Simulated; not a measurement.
# NK3, a composed functional: a self-consistent calculation at fixed positions

Program: an electronic-structure code (development build), plane waves with its own PAW datasets. The cell is a known structure type with other elements put in, at an estimated volume. It was generated, and needn't be a real material.

## Input

Lengths are in Å, energies in eV and positions fractional. Keys for the starting density, mixing and convergence are left out.

```yaml
crystal:
  lattice:
    - [5.700654, 0.0, 0.0]
    - [0.0, 5.700654, 0.0]
    - [0.0, 0.0, 5.700654]
  atoms:
    - { symbol: "N", position: [0.0, 0.0, 0.0] }
    - { symbol: K, position: [0.5, 0.0, 0.0] }
    - { symbol: K, position: [0.0, 0.5, 0.0] }
    - { symbol: K, position: [0.0, 0.0, 0.5] }
kpoints:
  mp_grid: { grid: [2, 2, 2], shift: [0, 0, 0] }
magnetization:
  spin_polarized: false
scf:
  occupations: { method: fermi_dirac }
hamiltonian:
  pseudopotentials: { kind: paw }
  xc:
    exchange: pbe
    correlation: pbe
    exx: { coeff: 0.25, omega: 0.155 }
basis:
  ecutwfc: 420
```

## Result

The hybrid ran on the mesh above. Its free energy and density were then corrected to a 3×3×3 mesh, by adding the change that a PBE run showed between the two meshes.

- Free energy: -4997.2757 eV per cell, -1249.3189 eV per atom (its zero depends on the PAW datasets)
- Valence electrons: 32
- k-points at the start of the run: 4
- Spin: not polarised

Electrons near each atom are the smooth valence density's integral over a sphere (radii in Å: N 1.02, K 1.40). The spheres may overlap, only waves up to 11 Å⁻¹ are summed, and the values aren't ionic charges.

| Atom | Electrons |
|---|---|
| N 1 | 4.43 |
| K 2 | 7.85 |
| K 3 | 7.85 |
| K 4 | 7.85 |

Long-wave Fourier components of the smooth valence density, as the integral over the cell of the density times exp(-iG·r), in electrons:

| h k l | d, Å | Re | Im |
|---|---|---|---|
| 0 0 1 | 5.701 | 12.4 | 0.00 |
| 0 1 0 | 5.701 | 12.4 | 0.00 |
| 1 0 0 | 5.701 | 12.4 | 0.00 |
| 0 1 1 | 4.031 | -1.80 | 0.00 |
| 0 1 -1 | 4.031 | -1.80 | 0.00 |
| 1 0 1 | 4.031 | -1.80 | 0.00 |
| 1 0 -1 | 4.031 | -1.80 | 0.00 |
| 1 1 0 | 4.031 | -1.80 | 0.00 |
| 1 -1 0 | 4.031 | -1.80 | 0.00 |
| 1 1 1 | 3.291 | -12.7 | 0.00 |
| 1 1 -1 | 3.291 | -12.7 | 0.00 |
| 1 -1 1 | 3.291 | -12.7 | 0.00 |
| 1 -1 -1 | 3.291 | -12.7 | 0.00 |
| 0 0 2 | 2.850 | 17.6 | 0.00 |

This state isn't known to be the ground state.
